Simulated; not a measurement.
# K4F10Sb2, a composed functional: a self-consistent calculation at fixed positions

Program: an electronic-structure code (development build), plane waves with its own PAW datasets. The cell is a slab in vacuum. It was generated, and needn't be a real material.

## Input

Lengths are in Å, energies in eV and positions fractional. Keys for the starting density, mixing and convergence are left out.

```yaml
crystal:
  lattice:
    - [9.697592, 0.0, 0.0]
    - [-2.436899, -8.562149, 0.0]
    - [0.0, 0.0, 16.240404]
  atoms:
    - { symbol: K, position: [0.747709, 0.413323, 0.154143] }
    - { symbol: K, position: [0.749797, 0.918259, 0.155112] }
    - { symbol: F, position: [0.868528, 0.218433, 0.062185] }
    - { symbol: F, position: [0.448509, 0.363198, 0.125257] }
    - { symbol: F, position: [0.455344, 0.824306, 0.141464] }
    - { symbol: F, position: [0.898582, 0.700083, 0.077777] }
    - { symbol: F, position: [0.308122, 0.55794, 0.040033] }
    - { symbol: F, position: [0.062601, 0.968661, 0.178537] }
    - { symbol: F, position: [0.045457, 0.517449, 0.170555] }
    - { symbol: F, position: [0.269048, 0.061425, 0.024137] }
    - { symbol: F, position: [0.604268, 0.148553, 0.040091] }
    - { symbol: F, position: [0.567893, 0.635605, 0.063267] }
    - { symbol: K, position: [0.096337, 0.256733, 0.148527] }
    - { symbol: K, position: [0.399795, 0.089921, 0.157118] }
    - { symbol: Sb, position: [0.073526, 0.743479, 0.159146] }
    - { symbol: Sb, position: [0.425449, 0.593856, 0.153533] }
kpoints:
  mp_grid: { grid: [2, 2, 1], shift: [0.5, 0.5, 0.0] }
magnetization:
  spin_polarized: false
scf:
  occupations: { method: fermi_dirac, width: 0.0228 }
  lower_state_search: "off"
hamiltonian:
  pseudopotentials: { kind: paw }
  xc: { exchange: { b88: 0.34, pbe: 0.66 }, correlation: pbesol }
basis:
  ecutwfc: 420
```

## Result

- Free energy: -27279.2216 eV per cell, -1704.9514 eV per atom (its zero depends on the PAW datasets)
- Energy extrapolated to zero smearing: -27279.1965 eV per cell
- Valence electrons: 136
- k-points at the start of the run: 2
- Spin: not polarised

Electrons near each atom are the smooth valence density's integral over a sphere (radii in Å: K 1.40, F 0.96, Sb 1.40). The spheres may overlap, only waves up to 11 Å⁻¹ are summed, and the values aren't ionic charges.

| Atom | Electrons |
|---|---|
| K 1 | 7.80 |
| K 2 | 7.78 |
| F 3 | 6.58 |
| F 4 | 6.67 |
| F 5 | 6.71 |
| F 6 | 6.63 |
| F 7 | 6.59 |
| F 8 | 6.70 |
| F 9 | 6.73 |
| F 10 | 6.54 |
| F 11 | 6.51 |
| F 12 | 6.67 |
| K 13 | 7.84 |
| K 14 | 7.89 |
| Sb 15 | 13.08 |
| Sb 16 | 13.14 |

Long-wave Fourier components of the smooth valence density, as the integral over the cell of the density times exp(-iG·r), in electrons:

| h k l | d, Å | Re | Im |
|---|---|---|---|
| 0 0 1 | 16.240 | 91.9 | -88.1 |
| 1 0 0 | 9.327 | -5.01 | -11.4 |
| 0 1 0 | 8.562 | -7.70 | 10.5 |
| 0 0 2 | 8.120 | 1.95 | -104 |
| 1 0 1 | 8.088 | -16.4 | -7.60 |
| 1 0 -1 | 8.088 | 0.22 | -4.05 |
| 0 1 1 | 7.574 | 6.43 | 10.3 |
| 0 1 -1 | 7.574 | -16.5 | -2.96 |
| 1 -1 0 | 7.396 | 0.88 | -1.68 |
| 1 -1 1 | 6.731 | -0.92 | -1.05 |
| 1 -1 -1 | 6.731 | 2.22 | 1.10 |
| 1 0 2 | 6.124 | -18.3 | 7.60 |
| 1 0 -2 | 6.124 | -5.44 | 1.32 |
| 0 1 2 | 5.892 | 12.3 | 0.21 |

This state isn't known to be the ground state.
